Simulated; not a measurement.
# N2CH6, BLYP: a self-consistent calculation at fixed positions

Program: an electronic-structure code (development build), plane waves with its own PAW datasets. The system is an isolated atom, molecule or cluster in a periodic box.

## Input

Lengths are in Å, energies in eV and positions fractional. Keys for the starting density, mixing and convergence are left out.

```yaml
crystal:
  lattice:
    - [11.240233, 0.0, 0.0]
    - [0.0, 11.748242, 0.0]
    - [0.0, 0.0, 11.466975]
  atoms:
    - { symbol: "N", position: [0.419537074, 0.541635301, 0.431861882] }
    - { symbol: "N", position: [0.522449643, 0.532552737, 0.464716304] }
    - { symbol: C, position: [0.542354142, 0.449300189, 0.55606131] }
    - { symbol: H, position: [0.384240196, 0.496930669, 0.384630954] }
    - { symbol: H, position: [0.429346384, 0.632374838, 0.37664241] }
    - { symbol: H, position: [0.565336767, 0.496487714, 0.387584792] }
    - { symbol: H, position: [0.477171824, 0.460917988, 0.62335759] }
    - { symbol: H, position: [0.496845255, 0.367625162, 0.512389172] }
    - { symbol: H, position: [0.615759804, 0.422758899, 0.575966497] }
kpoints:
  mp_grid: { grid: [1, 1, 1], shift: [0.0, 0.0, 0.0] }
magnetization:
  spin_polarized: false
scf:
  occupations: { method: fermi_dirac }
  lower_state_search: "off"
hamiltonian:
  pseudopotentials: { kind: paw }
  xc: blyp
basis:
  ecutwfc: 420
```

## Result

- Free energy: -1113.7796 eV per cell, -123.7533 eV per atom (its zero depends on the PAW datasets)
- Energy extrapolated to zero smearing: -1113.7796 eV per cell
- Valence electrons: 20
- k-points at the start of the run: 1
- Spin: not polarised

Electrons near each atom are the smooth valence density's integral over a sphere (radii in Å: N 1.02, C 1.06, H 0.66). The spheres may overlap, only waves up to 11 Å⁻¹ are summed, and the values aren't ionic charges.

| Atom | Electrons |
|---|---|
| N 1 | 5.96 |
| N 2 | 5.94 |
| C 3 | 4.84 |
| H 4 | 1.35 |
| H 5 | 0.68 |
| H 6 | 0.88 |
| H 7 | 0.90 |
| H 8 | 0.79 |
| H 9 | 1.14 |

Long-wave Fourier components of the smooth valence density, as its integral over the cell times exp(-iG·r), in electrons:

| h k l | d, Å | Re | Im |
|---|---|---|---|
| 0 1 0 | 11.748 | -18.1 | 0.42 |
| 0 0 1 | 11.467 | -17.5 | -2.37 |
| 1 0 0 | 11.240 | -17.8 | -0.87 |
| 0 1 1 | 8.206 | 17.9 | 1.90 |
| 0 1 -1 | 8.206 | 14.0 | -2.48 |
| 1 1 0 | 8.122 | 17.5 | 0.48 |
| 1 -1 0 | 8.122 | 14.9 | 1.07 |
| 1 0 1 | 8.027 | 14.0 | 2.55 |
| 1 0 -1 | 8.027 | 17.4 | -1.35 |
| 1 1 1 | 6.628 | -15.6 | -2.36 |
| 1 1 -1 | 6.628 | -15.1 | 1.66 |
| 1 -1 1 | 6.628 | -9.92 | -2.33 |
| 1 -1 -1 | 6.628 | -16.4 | 0.88 |
| 0 2 0 | 5.874 | 13.6 | -0.96 |

This state isn't known to be the ground state.
